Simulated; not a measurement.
# Sb2Rb2RhMn, HSE06: a self-consistent calculation at fixed positions

Program: an electronic-structure code (development build), plane waves with its own PAW datasets. The cell is a crystal's, with a point defect. It was generated, and needn't be a real material.

## Input

Lengths are in Å, energies in eV and positions fractional. Keys for the starting density, mixing and convergence are left out.

```yaml
crystal:
  lattice:
    - [4.791525, -0.000491, -0.005489]
    - [-0.000491, 4.834882, -0.012401]
    - [-0.009817, -0.022178, 8.59792]
  atoms:
    - { symbol: Sb, position: [0.008938, 0.490663, 0.186976] }
    - { symbol: Sb, position: [0.496283, 0.018122, 0.821252] }
    - { symbol: Rb, position: [0.000606, 0.49986, 0.640367] }
    - { symbol: Rb, position: [0.496072, 0.007749, 0.362813] }
    - { symbol: Rh, position: [0.993232, 0.00825, 0.001883], spin: 1.0 }
    - { symbol: Mn, position: [0.515135, 0.506617, 0.995101], spin: -4.5 }
kpoints:
  mp_grid: { grid: [4, 4, 2], shift: [0, 0, 0] }
magnetization:
  spin_polarized: true
scf:
  occupations: { method: gaussian, width: 0.0773 }
hamiltonian:
  pseudopotentials: { kind: paw }
  xc: hse06
basis:
  ecutwfc: 420
```

## Result

- Free energy: -29821.6087 eV per cell, -4970.2681 eV per atom (its zero depends on the PAW datasets)
- Energy extrapolated to zero smearing: -29821.6068 eV per cell
- Valence electrons: 80
- k-points at the start of the run: 20
- Spin: collinear
- Total spin moment of the cell: about -2.7 μB

Electrons near each atom are the smooth valence density's integral over a sphere (radii in Å: Sb 1.40, Rb 1.40, Rh 1.40, Mn 1.40). The spheres may overlap, only waves up to 11 Å⁻¹ are summed, and the values aren't ionic charges. The spin moments are the program's own, from other spheres that don't overlap.

| Atom | Electrons | Spin moment, μB |
|---|---|---|
| Sb 1 | 13.11 | 0.13 |
| Sb 2 | 13.14 | 0.12 |
| Rb 3 | 7.47 | 0.03 |
| Rb 4 | 7.47 | 0.03 |
| Rh 5 | 15.93 | 1.08 |
| Mn 6 | 13.78 | -4.46 |

Long-wave Fourier components of the smooth valence density, as its integral over the cell times exp(-iG·r), in electrons:

| h k l | d, Å | Re | Im |
|---|---|---|---|
| 0 0 1 | 8.598 | 31.5 | 0.04 |
| 0 1 0 | 4.835 | 1.37 | -2.60 |
| 1 0 0 | 4.792 | 1.46 | 0.67 |
| 0 0 2 | 4.299 | 8.24 | 1.26 |
| 0 1 -1 | 4.223 | 1.36 | -11.9 |
| 0 1 1 | 4.205 | 1.99 | 10.3 |
| 1 0 -1 | 4.189 | 1.31 | 13.6 |
| 1 0 1 | 4.181 | 0.39 | -10.7 |
| 1 -1 0 | 3.404 | -6.44 | -0.03 |
| 1 1 0 | 3.403 | -6.60 | -0.61 |
| 0 1 -2 | 3.221 | 0.93 | -20.9 |
| 0 1 2 | 3.204 | 2.17 | 22.7 |
| 1 0 -2 | 3.204 | -0.06 | 25.6 |
| 1 0 2 | 3.196 | -0.38 | -21.6 |

This state isn't known to be the ground state.
